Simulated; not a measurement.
# Pd5I2Rh, a composed functional: a self-consistent calculation at fixed positions

Program: an electronic-structure code (development build), plane waves with its own PAW datasets. The cell is a known structure type with other elements put in, at an estimated volume. It was generated, and needn't be a real material.

## Input

Lengths are in Å, energies in eV and positions fractional. Keys for the starting density, mixing and convergence are left out.

```yaml
crystal:
  lattice:
    - [0.0, 3.990996, 0.0]
    - [3.990996, 0.0, 0.0]
    - [1.995498, 1.995498, -9.632268]
  atoms:
    - { symbol: Pd, position: [0.0, 0.0, 0.0] }
    - { symbol: I, position: [0.18277, 0.18277, 0.63446] }
    - { symbol: I, position: [0.81723, 0.81723, 0.36554] }
    - { symbol: Pd, position: [0.58894, 0.08894, 0.82212] }
    - { symbol: Pd, position: [0.08894, 0.58894, 0.82212] }
    - { symbol: Pd, position: [0.41106, 0.91106, 0.17788] }
    - { symbol: Pd, position: [0.91106, 0.41106, 0.17788] }
    - { symbol: Rh, position: [0.5, 0.5, 0.0] }
kpoints:
  mp_grid: { grid: [5, 5, 2], shift: [0.0, 0.0, 0.5] }
magnetization:
  spin_polarized: false
scf:
  occupations: { method: cold, width: 0.0404 }
  lower_state_search: "off"
hamiltonian:
  pseudopotentials: { kind: paw }
  xc:
    exchange: { pbe: { weight: 1.0, kappa: 0.789, mu: 0.1055 } }
    correlation: pbe
basis:
  ecutwfc: 420
```

## Result

- Free energy: -55540.3450 eV per cell, -6942.5431 eV per atom (its zero depends on the PAW datasets)
- Energy extrapolated to zero smearing: -55540.3446 eV per cell
- Valence electrons: 141
- k-points at the start of the run: 15
- Spin: not polarised

Electrons near each atom are the smooth valence density's integral over a sphere (radii in Å: Pd 1.40, I 1.40, Rh 1.40). The spheres may overlap, only waves up to 11 Å⁻¹ are summed, and the values aren't ionic charges.

| Atom | Electrons |
|---|---|
| Pd 1 | 17.56 |
| I 2 | 15.11 |
| I 3 | 15.11 |
| Pd 4 | 17.47 |
| Pd 5 | 17.47 |
| Pd 6 | 17.47 |
| Pd 7 | 17.47 |
| Rh 8 | 16.36 |

Long-wave Fourier components of the smooth valence density, as its integral over the cell times exp(-iG·r), in electrons:

| h k l | d, Å | Re | Im |
|---|---|---|---|
| 0 0 1 | 9.632 | 42.2 | 0.00 |
| 0 0 2 | 4.816 | -11.2 | 0.00 |
| 0 1 0 | 3.908 | 10.9 | 0.00 |
| 0 1 1 | 3.908 | 10.9 | 0.00 |
| 1 0 0 | 3.908 | 10.9 | 0.00 |
| 1 0 1 | 3.908 | 10.9 | 0.00 |
| 0 1 2 | 3.390 | -20.1 | 0.00 |
| 0 1 -1 | 3.390 | -20.1 | 0.00 |
| 1 0 2 | 3.390 | -20.1 | 0.00 |
| 1 0 -1 | 3.390 | -20.1 | 0.00 |
| 0 0 3 | 3.211 | -6.87 | 0.00 |
| 1 1 1 | 2.822 | -3.98 | 0.00 |
| 1 -1 0 | 2.822 | -3.97 | 0.00 |
| 0 1 3 | 2.772 | 17.0 | 0.00 |

This state isn't known to be the ground state.
